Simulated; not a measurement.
# Mg7F24K8, r2SCAN: a self-consistent calculation at fixed positions

Program: an electronic-structure code (development build), plane waves with its own PAW datasets. The cell is a crystal's, with a point defect. It was generated, and needn't be a real material.

## Input

Lengths are in Å, energies in eV and positions fractional. Keys for the starting density, mixing and convergence are left out.

```yaml
crystal:
  lattice:
    - [8.02236355, 0.0, 0.0]
    - [0.0, 8.02236355, 0.0]
    - [0.0, 0.0, 8.02236355]
  atoms:
    - { symbol: Mg, position: [0.0, 0.0, 0.5] }
    - { symbol: Mg, position: [0.0, 0.5, 0.0] }
    - { symbol: Mg, position: [0.0, 0.5, 0.5] }
    - { symbol: Mg, position: [0.5, 0.0, 0.0] }
    - { symbol: Mg, position: [0.5, 0.0, 0.5] }
    - { symbol: Mg, position: [0.5, 0.5, 0.0] }
    - { symbol: Mg, position: [0.5, 0.5, 0.5] }
    - { symbol: F, position: [0.258522847, 0.0, 0.0], spin: 0.1667 }
    - { symbol: F, position: [0.25, 0.0, 0.5] }
    - { symbol: F, position: [0.25, 0.5, 0.0] }
    - { symbol: F, position: [0.25, 0.5, 0.5] }
    - { symbol: F, position: [0.741477153, 0.0, 0.0], spin: 0.1667 }
    - { symbol: F, position: [0.75, 0.0, 0.5] }
    - { symbol: F, position: [0.75, 0.5, 0.0] }
    - { symbol: F, position: [0.75, 0.5, 0.5] }
    - { symbol: F, position: [0.0, 0.258522847, 0.0], spin: 0.1667 }
    - { symbol: F, position: [0.0, 0.25, 0.5] }
    - { symbol: F, position: [0.0, 0.741477153, 0.0], spin: 0.1667 }
    - { symbol: F, position: [0.0, 0.75, 0.5] }
    - { symbol: F, position: [0.5, 0.25, 0.0] }
    - { symbol: F, position: [0.5, 0.25, 0.5] }
    - { symbol: F, position: [0.5, 0.75, 0.0] }
    - { symbol: F, position: [0.5, 0.75, 0.5] }
    - { symbol: F, position: [0.0, 0.0, 0.258522847], spin: 0.1667 }
    - { symbol: F, position: [0.0, 0.0, 0.741477153], spin: 0.1667 }
    - { symbol: F, position: [0.0, 0.5, 0.25] }
    - { symbol: F, position: [0.0, 0.5, 0.75] }
    - { symbol: F, position: [0.5, 0.0, 0.25] }
    - { symbol: F, position: [0.5, 0.0, 0.75] }
    - { symbol: F, position: [0.5, 0.5, 0.25] }
    - { symbol: F, position: [0.5, 0.5, 0.75] }
    - { symbol: K, position: [0.25, 0.25, 0.25] }
    - { symbol: K, position: [0.25, 0.25, 0.75] }
    - { symbol: K, position: [0.25, 0.75, 0.25] }
    - { symbol: K, position: [0.25, 0.75, 0.75] }
    - { symbol: K, position: [0.75, 0.25, 0.25] }
    - { symbol: K, position: [0.75, 0.25, 0.75] }
    - { symbol: K, position: [0.75, 0.75, 0.25] }
    - { symbol: K, position: [0.75, 0.75, 0.75] }
kpoints:
  mp_grid: { grid: [3, 3, 3], shift: [0.5, 0.5, 0.5] }
magnetization:
  spin_polarized: true
scf:
  occupations: { method: fermi_dirac, width: 0.0254 }
hamiltonian:
  pseudopotentials: { kind: paw }
  xc: r2scan
basis:
  ecutwfc: 500
total_charge: -1
```

## Result

- Free energy: -45316.0044 eV per cell, -1161.9488 eV per atom (its zero depends on the PAW datasets)
- Energy extrapolated to zero smearing: -45315.9847 eV per cell
- Valence electrons: 311
- k-points at the start of the run: 4
- Spin: collinear

Electrons near each atom are the smooth valence density's integral over a sphere (radii in Å: Mg 1.40, F 0.96, K 1.40). The spheres may overlap, only waves up to 11 Å⁻¹ are summed, and the values aren't ionic charges. The spin moments are the program's own, from other spheres that don't overlap.

| Atom | Electrons | Spin moment, μB |
|---|---|---|
| Mg 1 | 10.01 | 0.00 |
| Mg 2 | 10.01 | 0.00 |
| Mg 3 | 9.80 | 0.00 |
| Mg 4 | 10.01 | 0.00 |
| Mg 5 | 9.80 | 0.00 |
| Mg 6 | 9.80 | 0.00 |
| Mg 7 | 9.80 | 0.00 |
| F 8 | 6.69 | 0.14 |
| F 9 | 6.78 | 0.01 |
| F 10 | 6.78 | 0.01 |
| F 11 | 6.79 | 0.00 |
| F 12 | 6.69 | 0.14 |
| F 13 | 6.78 | 0.01 |
| F 14 | 6.78 | 0.01 |
| F 15 | 6.79 | 0.00 |
| F 16 | 6.69 | 0.14 |
| F 17 | 6.78 | 0.01 |
| F 18 | 6.69 | 0.14 |
| F 19 | 6.78 | 0.01 |
| F 20 | 6.78 | 0.01 |
| F 21 | 6.79 | 0.00 |
| F 22 | 6.78 | 0.01 |
| F 23 | 6.79 | 0.00 |
| F 24 | 6.69 | 0.14 |
| F 25 | 6.69 | 0.14 |
| F 26 | 6.78 | 0.01 |
| F 27 | 6.78 | 0.01 |
| F 28 | 6.78 | 0.01 |
| F 29 | 6.78 | 0.01 |
| F 30 | 6.79 | 0.00 |
| F 31 | 6.79 | 0.00 |
| K 32 | 7.83 | 0.00 |
| K 33 | 7.83 | 0.00 |
| K 34 | 7.83 | 0.00 |
| K 35 | 7.83 | 0.00 |
| K 36 | 7.83 | 0.00 |
| K 37 | 7.83 | 0.00 |
| K 38 | 7.83 | 0.00 |
| K 39 | 7.83 | 0.00 |

Long-wave Fourier components of the smooth valence density, as its integral over the cell times exp(-iG·r), in electrons:

| h k l | d, Å | Re | Im |
|---|---|---|---|
| 0 0 1 | 8.022 | -9.69 | 0.00 |
| 0 1 0 | 8.022 | -9.69 | 0.00 |
| 1 0 0 | 8.022 | -9.69 | 0.00 |
| 0 1 1 | 5.673 | -9.95 | 0.00 |
| 0 1 -1 | 5.673 | -9.95 | 0.00 |
| 1 0 1 | 5.673 | -9.95 | 0.00 |
| 1 0 -1 | 5.673 | -9.95 | 0.00 |
| 1 1 0 | 5.673 | -9.95 | 0.00 |
| 1 -1 0 | 5.673 | -9.95 | 0.00 |
| 1 1 1 | 4.632 | -10.2 | 0.00 |
| 1 1 -1 | 4.632 | -10.2 | 0.00 |
| 1 -1 1 | 4.632 | -10.2 | 0.00 |
| 1 -1 -1 | 4.632 | -10.2 | 0.00 |
| 0 0 2 | 4.011 | 55.0 | 0.00 |

This state isn't known to be the ground state.
